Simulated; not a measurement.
# HfNa2Cl6, PBE: a self-consistent calculation at fixed positions

Program: an electronic-structure code (development build), plane waves with its own PAW datasets. The cell is a known structure type with other elements put in, at an estimated volume. It was generated, and needn't be a real material.

## Input

Lengths are in Å, energies in eV and positions fractional. Keys for the starting density, mixing and convergence are left out.

```yaml
crystal:
  lattice:
    - [0.0, 4.931053, 4.931053]
    - [4.931053, 0.0, 4.931053]
    - [4.931053, 4.931053, 0.0]
  atoms:
    - { symbol: Hf, position: [0.0, 0.0, 0.0] }
    - { symbol: Na, position: [0.25, 0.25, 0.25] }
    - { symbol: Na, position: [0.75, 0.75, 0.75] }
    - { symbol: Cl, position: [0.765, 0.235, 0.235] }
    - { symbol: Cl, position: [0.235, 0.765, 0.235] }
    - { symbol: Cl, position: [0.235, 0.765, 0.765] }
    - { symbol: Cl, position: [0.765, 0.235, 0.765] }
    - { symbol: Cl, position: [0.235, 0.235, 0.765] }
    - { symbol: Cl, position: [0.765, 0.765, 0.235] }
kpoints:
  mp_grid: { grid: [3, 3, 3], shift: [0.0, 0.0, 0.0] }
magnetization:
  spin_polarized: false
scf:
  occupations: { method: fermi_dirac, width: 0.0764 }
  lower_state_search: "off"
hamiltonian:
  pseudopotentials: { kind: paw }
  xc: pbe
basis:
  ecutwfc: 420
```

## Result

- Free energy: -25186.0858 eV per cell, -2798.4540 eV per atom (its zero depends on the PAW datasets)
- Energy extrapolated to zero smearing: -25186.0858 eV per cell
- Valence electrons: 86
- k-points at the start of the run: 4
- Spin: not polarised

Electrons near each atom are the smooth valence density's integral over a sphere (radii in Å: Hf 1.40, Na 1.40, Cl 1.28). The spheres may overlap, only waves up to 11 Å⁻¹ are summed, and the values aren't ionic charges.

| Atom | Electrons |
|---|---|
| Hf 1 | 24.52 |
| Na 2 | 8.04 |
| Na 3 | 8.04 |
| Cl 4 | 6.32 |
| Cl 5 | 6.32 |
| Cl 6 | 6.32 |
| Cl 7 | 6.32 |
| Cl 8 | 6.32 |
| Cl 9 | 6.32 |

Long-wave Fourier components of the smooth valence density, as its integral over the cell times exp(-iG·r), in electrons:

| h k l | d, Å | Re | Im |
|---|---|---|---|
| 0 0 1 | 5.694 | 25.9 | 0.00 |
| 0 1 0 | 5.694 | 25.9 | 0.00 |
| 1 0 0 | 5.694 | 25.9 | 0.00 |
| 1 1 1 | 5.694 | 25.9 | 0.00 |
| 0 1 1 | 4.931 | 17.8 | 0.00 |
| 1 0 1 | 4.931 | 17.8 | 0.00 |
| 1 1 0 | 4.931 | 17.8 | 0.00 |
| 0 1 -1 | 3.487 | 24.6 | 0.00 |
| 1 0 -1 | 3.487 | 24.6 | 0.00 |
| 1 1 2 | 3.487 | 24.6 | 0.00 |
| 1 2 1 | 3.487 | 24.6 | 0.00 |
| 1 -1 0 | 3.487 | 24.6 | 0.00 |
| 2 1 1 | 3.487 | 24.6 | 0.00 |
| 0 1 2 | 2.974 | 16.6 | 0.00 |

This state isn't known to be the ground state.
